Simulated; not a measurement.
# La2Co2O3Se2, PBE: a self-consistent calculation at fixed positions

Program: an electronic-structure code (development build), plane waves with its own PAW datasets. The cell is a slab in vacuum. It was generated, and needn't be a real material.

## Input

Lengths are in Å, energies in eV and positions fractional. Keys for the starting density, mixing and convergence are left out.

```yaml
crystal:
  lattice:
    - [4.089575, 0.0, 0.0]
    - [-2.197581, 9.540364, 0.0]
    - [0.0, 0.0, 13.90205]
  atoms:
    - { symbol: La, position: [0.355356, 0.65611, 0.072878] }
    - { symbol: La, position: [0.777997, 0.465142, 0.281971] }
    - { symbol: Co, position: [0.9721, 0.990537, 0.033339] }
    - { symbol: Co, position: [0.583715, 0.074249, 0.177336] }
    - { symbol: O, position: [0.840189, 0.535866, 0.109397] }
    - { symbol: O, position: [0.285805, 0.596704, 0.242017] }
    - { symbol: O, position: [0.539543, 0.003268, 0.034604] }
    - { symbol: Se, position: [0.916349, 0.851958, 0.194565] }
    - { symbol: Se, position: [0.161221, 0.23854, 0.139288] }
kpoints:
  mp_grid: { grid: [5, 2, 1], shift: [0.5, 0.0, 0.0] }
magnetization:
  spin_polarized: false
scf:
  occupations: { method: fermi_dirac, width: 0.0655 }
  lower_state_search: "off"
hamiltonian:
  pseudopotentials: { kind: paw }
  xc: pbe
basis:
  ecutwfc: 420
```

## Result

- Free energy: -35394.0271 eV per cell, -3932.6697 eV per atom (its zero depends on the PAW datasets)
- Energy extrapolated to zero smearing: -35393.9514 eV per cell
- Valence electrons: 106
- k-points at the start of the run: 6
- Spin: not polarised

Electrons near each atom are the smooth valence density's integral over a sphere (radii in Å: La 1.40, Co 1.39, O 0.95, Se 1.40). The spheres may overlap, only waves up to 11 Å⁻¹ are summed, and the values aren't ionic charges.

| Atom | Electrons |
|---|---|
| La 1 | 8.21 |
| La 2 | 8.16 |
| Co 3 | 16.53 |
| Co 4 | 16.13 |
| O 5 | 5.59 |
| O 6 | 5.58 |
| O 7 | 5.52 |
| Se 8 | 14.86 |
| Se 9 | 14.82 |

Long-wave Fourier components of the smooth valence density, as its integral over the cell times exp(-iG·r), in electrons:

| h k l | d, Å | Re | Im |
|---|---|---|---|
| 0 0 1 | 13.902 | 57.2 | -71.1 |
| 0 1 0 | 9.540 | 22.1 | 1.11 |
| 0 1 1 | 7.866 | 23.2 | -7.12 |
| 0 1 -1 | 7.866 | 24.7 | 7.71 |
| 0 0 2 | 6.951 | -11.6 | -55.6 |
| 0 1 2 | 5.618 | 7.62 | -18.0 |
| 0 1 -2 | 5.618 | 16.4 | 20.4 |
| 0 2 0 | 4.770 | 22.0 | -10.2 |
| 0 0 3 | 4.634 | -19.8 | -9.21 |
| 0 2 1 | 4.512 | 7.53 | -16.4 |
| 0 2 -1 | 4.512 | 20.2 | -0.51 |
| 0 1 3 | 4.168 | -10.7 | 1.46 |
| 0 1 -3 | 4.168 | 0.16 | 15.3 |
| 1 -1 0 | 4.011 | 10.0 | 4.69 |

This state isn't known to be the ground state.
